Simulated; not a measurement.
# Cu2Ce2Ge2, a composed functional: a self-consistent calculation at fixed positions

Program: an electronic-structure code (development build), plane waves with its own PAW datasets. The cell is a known structure type with other elements put in, at an estimated volume. It was generated, and needn't be a real material.

## Input

Lengths are in Å, energies in eV and positions fractional. Keys for the starting density, mixing and convergence are left out.

```yaml
crystal:
  lattice:
    - [2.219714, 3.844653, 0.0]
    - [-2.219714, 3.844653, 0.0]
    - [0.0, 0.0, 7.618611]
  atoms:
    - { symbol: Cu, position: [0.3333, 0.3334, 0.25] }
    - { symbol: Cu, position: [0.6666, 0.6667, 0.75] }
    - { symbol: Ce, position: [0.0, 0.0, 0.0] }
    - { symbol: Ce, position: [0.0, 0.0, 0.5] }
    - { symbol: Ge, position: [0.3333, 0.3334, 0.75] }
    - { symbol: Ge, position: [0.6666, 0.6667, 0.25] }
kpoints:
  mp_grid: { grid: [3, 3, 1], shift: [0, 0, 0] }
magnetization:
  spin_polarized: false
scf:
  occupations: { method: cold, width: 0.1904 }
hamiltonian:
  pseudopotentials: { kind: paw }
  xc:
    exchange: pbe
    correlation: pbe
    exx: { coeff: 0.391, omega: 0.262 }
basis:
  ecutwfc: 420
```

## Result

The hybrid ran on the mesh above. Its free energy and density were then corrected to a 5×5×3 mesh, by adding the change that a PBE run showed between the two meshes.

- Free energy: -35004.3451 eV per cell, -5834.0575 eV per atom (its zero depends on the PAW datasets)
- Valence electrons: 90
- Spin: not polarised

Electrons near each atom are the smooth valence density's integral over a sphere (radii in Å: Cu 1.40, Ce 1.40, Ge 1.40). The spheres may overlap, only waves up to 11 Å⁻¹ are summed, and the values aren't ionic charges.

| Atom | Electrons |
|---|---|
| Cu 1 | 18.57 |
| Cu 2 | 18.57 |
| Ce 3 | 9.19 |
| Ce 4 | 9.19 |
| Ge 5 | 12.99 |
| Ge 6 | 12.99 |

Long-wave Fourier components of the smooth valence density, as its integral over the cell times exp(-iG·r), in electrons:

| h k l | d, Å | Re | Im |
|---|---|---|---|
| 0 1 0 | 3.845 | -14.5 | 0.01 |
| 1 0 0 | 3.845 | -14.5 | -0.01 |
| 1 1 0 | 3.845 | -14.4 | 0.00 |
| 0 0 2 | 3.809 | -41.5 | 0.00 |
| 0 1 1 | 3.432 | -8.71 | 0.00 |
| 0 1 -1 | 3.432 | 8.71 | 0.00 |
| 1 0 1 | 3.432 | -8.71 | 0.00 |
| 1 0 -1 | 3.432 | 8.71 | 0.00 |
| 1 1 1 | 3.432 | 8.71 | 0.00 |
| 1 1 -1 | 3.432 | -8.71 | 0.00 |
| 0 1 2 | 2.706 | 30.0 | -0.01 |
| 0 1 -2 | 2.706 | 30.0 | -0.01 |
| 1 0 2 | 2.706 | 30.0 | 0.01 |
| 1 0 -2 | 2.706 | 30.0 | 0.01 |

This state isn't known to be the ground state.
